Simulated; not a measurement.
# La3TmS4, PBE: a self-consistent calculation at fixed positions

Program: an electronic-structure code (development build), plane waves with its own PAW datasets. The cell is a crystal's, with a point defect. It was generated, and needn't be a real material.

## Input

Lengths are in Å, energies in eV and positions fractional. Keys for the starting density, mixing and convergence are left out.

```yaml
crystal:
  lattice:
    - [-2.822562, 5.684342, 2.919917]
    - [2.869562, -2.769595, 5.741679]
    - [2.974956, 2.909692, 0.017352]
  atoms:
    - { symbol: La, position: [0.000164, 0.994241, 0.995226] }
    - { symbol: Tm, position: [0.000301, 0.496897, 0.489125] }
    - { symbol: La, position: [0.498381, 0.748582, 0.748491] }
    - { symbol: La, position: [0.506982, 0.245431, 0.235867] }
    - { symbol: S, position: [0.248304, 0.376545, 0.886268] }
    - { symbol: S, position: [0.243845, 0.86863, 0.379677] }
    - { symbol: S, position: [0.759247, 0.123656, 0.626151] }
    - { symbol: S, position: [0.751579, 0.621962, 0.120639] }
kpoints:
  mp_grid: { grid: [3, 3, 5], shift: [0.5, 0.5, 0.5] }
magnetization:
  spin_polarized: false
scf:
  occupations: { method: fermi_dirac }
  lower_state_search: "off"
hamiltonian:
  pseudopotentials: { kind: paw }
  xc: pbe
basis:
  ecutwfc: 420
```

## Result

- Free energy: -35287.1020 eV per cell, -4410.8878 eV per atom (its zero depends on the PAW datasets)
- Energy extrapolated to zero smearing: -35286.9067 eV per cell
- Valence electrons: 80
- k-points at the start of the run: 23
- Spin: not polarised

Electrons near each atom are the smooth valence density's integral over a sphere (radii in Å: La 1.40, Tm 1.40, S 1.32). The spheres may overlap, only waves up to 11 Å⁻¹ are summed, and the values aren't ionic charges.

| Atom | Electrons |
|---|---|
| La 1 | 8.29 |
| Tm 2 | 20.89 |
| La 3 | 8.27 |
| La 4 | 8.26 |
| S 5 | 5.43 |
| S 6 | 5.47 |
| S 7 | 5.48 |
| S 8 | 5.45 |

Long-wave Fourier components of the smooth valence density, as its integral over the cell times exp(-iG·r), in electrons:

| h k l | d, Å | Re | Im |
|---|---|---|---|
| 0 1 0 | 6.903 | -12.2 | 0.06 |
| 1 0 0 | 6.620 | 12.8 | 0.24 |
| 1 -1 0 | 5.203 | -12.7 | 0.36 |
| 1 1 0 | 4.442 | -11.6 | -0.03 |
| 0 0 1 | 3.985 | -11.4 | -1.06 |
| 1 0 1 | 3.953 | -12.7 | -1.00 |
| 0 1 1 | 3.551 | 11.6 | 1.16 |
| 1 -1 1 | 3.476 | 12.1 | 0.64 |
| 0 2 0 | 3.451 | 12.0 | 0.65 |
| 1 1 1 | 3.387 | 18.5 | 2.41 |
| 0 1 -1 | 3.359 | 18.4 | -1.53 |
| 2 0 0 | 3.310 | 18.3 | -0.27 |
| 1 -2 0 | 3.279 | 18.2 | -1.11 |
| 2 -1 0 | 3.186 | -11.5 | 0.36 |

This state isn't known to be the ground state.
